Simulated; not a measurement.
# Li2SnIn, r2SCAN: a self-consistent calculation at fixed positions

Program: an electronic-structure code (development build), plane waves with its own PAW datasets. The cell is a known structure type with other elements put in, then strained and with its atoms displaced. It was generated, and needn't be a real material.

## Input

Lengths are in Å, energies in eV and positions fractional. Keys for the starting density, mixing and convergence are left out.

```yaml
crystal:
  lattice:
    - [-0.104088, 3.594745, 3.675342]
    - [3.570841, 0.031229, 3.540026]
    - [3.569751, 3.458338, 0.032319]
  atoms:
    - { symbol: Li, position: [0.250699, 0.247093, 0.257474] }
    - { symbol: Li, position: [0.76411, 0.745855, 0.735883] }
    - { symbol: Sn, position: [0.01967, 0.982702, 0.98552] }
    - { symbol: In, position: [0.499578, 0.46783, 0.511766] }
kpoints:
  mp_grid: { grid: [4, 5, 5], shift: [0.0, 0.0, 0.0] }
magnetization:
  spin_polarized: false
scf:
  occupations: { method: fermi_dirac }
  lower_state_search: "off"
hamiltonian:
  pseudopotentials: { kind: paw }
  xc: r2scan
basis:
  ecutwfc: 500
```

## Result

- Free energy: -12061.8467 eV per cell, -3015.4617 eV per atom (its zero depends on the PAW datasets)
- Energy extrapolated to zero smearing: -12061.8201 eV per cell
- Valence electrons: 33
- k-points at the start of the run: 51
- Spin: not polarised

Electrons near each atom are the smooth valence density's integral over a sphere (radii in Å: Li 1.40, Sn 1.40, In 1.40). The spheres may overlap, only waves up to 11 Å⁻¹ are summed, and the values aren't ionic charges.

| Atom | Electrons |
|---|---|
| Li 1 | 2.54 |
| Li 2 | 2.53 |
| Sn 3 | 12.15 |
| In 4 | 11.34 |

Long-wave Fourier components of the smooth valence density, as its integral over the cell times exp(-iG·r), in electrons:

| h k l | d, Å | Re | Im |
|---|---|---|---|
| 1 0 0 | 4.272 | 0.90 | -1.32 |
| 1 1 1 | 4.111 | 0.95 | -0.46 |
| 0 1 0 | 4.062 | 0.87 | -0.78 |
| 0 0 1 | 4.057 | 0.44 | 1.60 |
| 0 1 1 | 3.620 | 13.9 | 2.83 |
| 1 1 0 | 3.587 | 13.9 | 1.73 |
| 1 0 1 | 3.507 | 13.8 | -0.81 |
| 1 0 -1 | 2.584 | 16.7 | -1.21 |
| 2 1 1 | 2.568 | 16.7 | 0.36 |
| 1 -1 0 | 2.555 | 16.4 | -3.09 |
| 1 2 1 | 2.514 | 15.9 | 3.37 |
| 1 1 2 | 2.484 | 16.1 | 1.52 |
| 0 1 -1 | 2.451 | 15.8 | 1.80 |
| 1 -1 -1 | 2.219 | -0.17 | -1.16 |

This state isn't known to be the ground state.
